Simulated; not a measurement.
# Mg4Pd4, LDA: a self-consistent calculation at fixed positions

Program: an electronic-structure code (development build), plane waves with its own PAW datasets. The cell is strained, with displaced atoms. It was generated, and needn't be a real material.

## Input

Lengths are in Å, energies in eV and positions fractional. Keys for the starting density, mixing and convergence are left out.

```yaml
crystal:
  lattice:
    - [3.176515, -0.003477, -3.169417]
    - [0.023054, 6.32055, 0.030008]
    - [3.175059, 0.026531, 3.167961]
  atoms:
    - { symbol: Mg, position: [0.006765, 0.992247, 0.009671] }
    - { symbol: Mg, position: [0.967401, 0.496343, 0.97566] }
    - { symbol: Mg, position: [0.59108, 0.018553, 0.572055] }
    - { symbol: Mg, position: [0.542404, 0.52326, 0.541539] }
    - { symbol: Pd, position: [0.96848, 0.21275, 0.431023] }
    - { symbol: Pd, position: [0.066668, 0.725239, 0.521524] }
    - { symbol: Pd, position: [0.50743, 0.256133, 0.975388] }
    - { symbol: Pd, position: [0.460844, 0.707976, 0.083169] }
kpoints:
  mp_grid: { grid: [4, 3, 4], shift: [0.0, 0.5, 0.0] }
magnetization:
  spin_polarized: false
scf:
  occupations: { method: fermi_dirac }
  lower_state_search: "off"
hamiltonian:
  pseudopotentials: { kind: paw }
  xc: lda
basis:
  ecutwfc: 420
```

## Result

- Free energy: -34988.2734 eV per cell, -4373.5342 eV per atom (its zero depends on the PAW datasets)
- Energy extrapolated to zero smearing: -34988.2318 eV per cell
- Valence electrons: 112
- k-points at the start of the run: 26
- Spin: not polarised

Electrons near each atom are the smooth valence density's integral over a sphere (radii in Å: Mg 1.40, Pd 1.40). The spheres may overlap, only waves up to 11 Å⁻¹ are summed, and the values aren't ionic charges.

| Atom | Electrons |
|---|---|
| Mg 1 | 9.29 |
| Mg 2 | 9.34 |
| Mg 3 | 9.56 |
| Mg 4 | 9.45 |
| Pd 5 | 17.43 |
| Pd 6 | 17.40 |
| Pd 7 | 17.39 |
| Pd 8 | 17.41 |

Long-wave Fourier components of the smooth valence density, as its integral over the cell times exp(-iG·r), in electrons:

| h k l | d, Å | Re | Im |
|---|---|---|---|
| 0 1 0 | 6.320 | -3.60 | 0.18 |
| 1 0 0 | 4.487 | 0.34 | 2.09 |
| 0 0 1 | 4.485 | 0.35 | -2.72 |
| 0 1 1 | 3.678 | -2.35 | -3.58 |
| 1 -1 0 | 3.662 | -5.84 | 2.52 |
| 1 1 0 | 3.656 | 18.1 | 2.57 |
| 0 1 -1 | 3.637 | -5.16 | -3.16 |
| 1 0 1 | 3.176 | -19.8 | -6.94 |
| 1 0 -1 | 3.169 | -15.1 | -0.18 |
| 0 2 0 | 3.160 | -16.4 | -17.3 |
| 1 1 1 | 2.846 | -15.9 | -8.07 |
| 1 -1 -1 | 2.843 | -7.53 | -2.49 |
| 1 -1 1 | 2.829 | 17.0 | -9.55 |
| 1 1 -1 | 2.822 | 10.7 | 4.53 |

This state isn't known to be the ground state.
